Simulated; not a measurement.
# YbNi2, LDA with spin-orbit coupling: a self-consistent calculation at fixed positions

Program: an electronic-structure code (development build), plane waves with its own PAW datasets. The cell is a crystal's, with a point defect. It was generated, and needn't be a real material.

## Input

Lengths are in Å, energies in eV and positions fractional. Keys for the starting density, mixing and convergence are left out.

```yaml
crystal:
  lattice:
    - [-0.055248, 3.219736, 3.234176]
    - [3.279992, -0.072318, 3.251246]
    - [3.144181, 3.100995, 0.063492]
  atoms:
    - { symbol: Yb, position: [0.48086, 0.500087, 0.500728], spin: 1, spin_axis: [0.6139, -0.25481, 0.74713] }
    - { symbol: Ni, position: [0.267237, 0.261835, 0.226518], spin: 2, spin_axis: [0.6139, -0.25481, 0.74713] }
    - { symbol: Ni, position: [0.755389, 0.74872, 0.75012], spin: 2, spin_axis: [0.6139, -0.25481, 0.74713] }
kpoints:
  mp_grid: { grid: [5, 5, 5], shift: [0.0, 0.5, 0.5] }
magnetization:
  noncollinear: true
  spin_orbit: true
scf:
  occupations: { method: fermi_dirac, width: 0.0239 }
hamiltonian:
  pseudopotentials: { kind: paw_fr }
  xc: lda
basis:
  ecutwfc: 420
```

## Result

- Free energy: -25120.6924 eV per cell, -8373.5641 eV per atom (its zero depends on the PAW datasets)
- Energy extrapolated to zero smearing: -25120.6811 eV per cell
- Valence electrons: 60
- k-points at the start of the run: 125
- Spin: spinor wavefunctions
- Total spin moment of the cell: about (0.0, 0.2, 0.3) μB

Electrons near each atom are the smooth valence density's integral over a sphere (radii in Å: Yb 1.40, Ni 1.38). The spheres may overlap, only waves up to 11 Å⁻¹ are summed, and the values aren't ionic charges. The spin moments are the program's own, under a smooth weight round each atom that overlaps its neighbours', so an atom can show some of a neighbour's spin and they needn't add up to the total.

| Atom | Electrons | Spin moment (x, y, z), μB |
|---|---|---|
| Yb 1 | 22.12 | 0.00, 0.15, 0.22 |
| Ni 2 | 17.31 | 0.00, 0.03, 0.05 |
| Ni 3 | 17.29 | 0.00, 0.03, 0.05 |

Long-wave Fourier components of the smooth valence density, as its integral over the cell times exp(-iG·r), in electrons:

| h k l | d, Å | Re | Im |
|---|---|---|---|
| 0 1 0 | 3.798 | -19.7 | 0.05 |
| 1 0 0 | 3.772 | -19.3 | -2.13 |
| 1 1 1 | 3.687 | -17.9 | -2.09 |
| 0 0 1 | 3.590 | -15.7 | 0.25 |
| 0 1 1 | 3.235 | -11.0 | -1.22 |
| 1 1 0 | 3.210 | -10.9 | 4.97 |
| 1 0 1 | 3.192 | -11.1 | 1.91 |
| 1 -1 0 | 2.343 | 37.3 | 0.76 |
| 1 2 1 | 2.308 | 36.8 | 0.05 |
| 2 1 1 | 2.281 | 36.2 | 0.77 |
| 1 0 -1 | 2.250 | 35.8 | -1.64 |
| 0 1 -1 | 2.246 | 36.0 | -2.38 |
| 1 1 2 | 2.207 | 35.6 | 2.40 |
| 0 2 1 | 1.991 | -11.6 | 0.08 |

This state isn't known to be the ground state.
